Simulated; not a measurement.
# La, r2SCAN: a self-consistent calculation at fixed positions

Program: an electronic-structure code (development build), plane waves with its own PAW datasets. The cell is a known structure type with other elements put in, at an estimated volume. It was generated, and needn't be a real material.

## Input

Lengths are in Å, energies in eV and positions fractional. Keys for the starting density, mixing and convergence are left out.

```yaml
crystal:
  lattice:
    - [0.0, 2.646683, 2.646683]
    - [2.646683, 0.0, 2.646683]
    - [2.646683, 2.646683, 0.0]
  atoms:
    - { symbol: La, position: [0.0, 0.0, 0.0] }
kpoints:
  mp_grid: { grid: [6, 6, 6], shift: [0.0, 0.0, 0.0] }
magnetization:
  spin_polarized: false
scf:
  occupations: { method: fermi_dirac }
  lower_state_search: "off"
hamiltonian:
  pseudopotentials: { kind: paw }
  xc: r2scan
basis:
  ecutwfc: 500
```

## Result

- Free energy: -6264.7019 eV per cell, -6264.7019 eV per atom (its zero depends on the PAW datasets)
- Energy extrapolated to zero smearing: -6264.6758 eV per cell
- Valence electrons: 11
- k-points at the start of the run: 16
- Spin: not polarised

Electrons near each atom are the smooth valence density's integral over a sphere (radii in Å: La 1.40). The spheres may overlap, only waves up to 11 Å⁻¹ are summed, and the values aren't ionic charges.

| Atom | Electrons |
|---|---|
| La 1 | 8.26 |

Long-wave Fourier components of the smooth valence density, as its integral over the cell times exp(-iG·r), in electrons:

| h k l | d, Å | Re | Im |
|---|---|---|---|
| 0 0 1 | 3.056 | 4.04 | 0.00 |
| 0 1 0 | 3.056 | 4.04 | 0.00 |
| 1 0 0 | 3.056 | 4.04 | 0.00 |
| 1 1 1 | 3.056 | 4.04 | 0.00 |
| 0 1 1 | 2.647 | 3.11 | 0.00 |
| 1 0 1 | 2.647 | 3.11 | 0.00 |
| 1 1 0 | 2.647 | 3.11 | 0.00 |
| 0 1 -1 | 1.871 | 1.07 | 0.00 |
| 1 0 -1 | 1.871 | 1.07 | 0.00 |
| 1 1 2 | 1.871 | 1.07 | 0.00 |
| 1 2 1 | 1.871 | 1.07 | 0.00 |
| 1 -1 0 | 1.871 | 1.07 | 0.00 |
| 2 1 1 | 1.871 | 1.07 | 0.00 |
| 0 1 2 | 1.596 | 0.28 | 0.00 |

This state isn't known to be the ground state.
